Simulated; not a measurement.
# Tl4Ru2, r2SCAN: a self-consistent calculation at fixed positions

Program: an electronic-structure code (development build), plane waves with its own PAW datasets. The cell is a known structure type with other elements put in, at an estimated volume. It was generated, and needn't be a real material.

## Input

Lengths are in Å, energies in eV and positions fractional. Keys for the starting density, mixing and convergence are left out.

```yaml
crystal:
  lattice:
    - [6.604971, 0.0, 0.0]
    - [0.0, 4.073895, 0.0]
    - [0.0, 0.0, 5.751799]
  atoms:
    - { symbol: Tl, position: [0.059, 0.25, 0.639] }
    - { symbol: Tl, position: [0.441, 0.25, 0.639] }
    - { symbol: Tl, position: [0.559, 0.75, 0.361] }
    - { symbol: Tl, position: [0.941, 0.75, 0.361] }
    - { symbol: Ru, position: [0.25, 0.25, 0.1508] }
    - { symbol: Ru, position: [0.75, 0.75, 0.8492] }
kpoints:
  mp_grid: { grid: [3, 5, 3], shift: [0.0, 0.5, 0.0] }
magnetization:
  spin_polarized: false
scf:
  occupations: { method: fermi_dirac }
  lower_state_search: "off"
hamiltonian:
  pseudopotentials: { kind: paw }
  xc: r2scan
basis:
  ecutwfc: 500
```

## Result

- Free energy: -57607.0104 eV per cell, -9601.1684 eV per atom (its zero depends on the PAW datasets)
- Energy extrapolated to zero smearing: -57606.9147 eV per cell
- Valence electrons: 84
- k-points at the start of the run: 12
- Spin: not polarised

Electrons near each atom are the smooth valence density's integral over a sphere (radii in Å: Tl 1.40, Ru 1.40). The spheres may overlap, only waves up to 11 Å⁻¹ are summed, and the values aren't ionic charges.

| Atom | Electrons |
|---|---|
| Tl 1 | 11.50 |
| Tl 2 | 11.50 |
| Tl 3 | 11.50 |
| Tl 4 | 11.50 |
| Ru 5 | 14.65 |
| Ru 6 | 14.65 |

Long-wave Fourier components of the smooth valence density, as its integral over the cell times exp(-iG·r), in electrons:

| h k l | d, Å | Re | Im |
|---|---|---|---|
| 0 0 1 | 5.752 | -11.3 | 0.00 |
| 1 0 1 | 4.338 | -9.85 | 0.00 |
| 1 0 -1 | 4.338 | 9.85 | 0.00 |
| 1 1 0 | 3.467 | -33.2 | 0.00 |
| 1 -1 0 | 3.467 | 33.2 | 0.00 |
| 0 1 1 | 3.325 | 6.32 | 0.00 |
| 0 1 -1 | 3.325 | -6.32 | 0.00 |
| 2 0 0 | 3.303 | 1.53 | 0.00 |
| 1 1 1 | 2.970 | -4.64 | 0.00 |
| 1 1 -1 | 2.970 | -4.64 | 0.00 |
| 1 -1 1 | 2.970 | 4.64 | 0.00 |
| 1 -1 -1 | 2.970 | 4.64 | 0.00 |
| 0 0 2 | 2.876 | -10.7 | 0.00 |
| 2 0 1 | 2.864 | -23.1 | 0.00 |

This state isn't known to be the ground state.
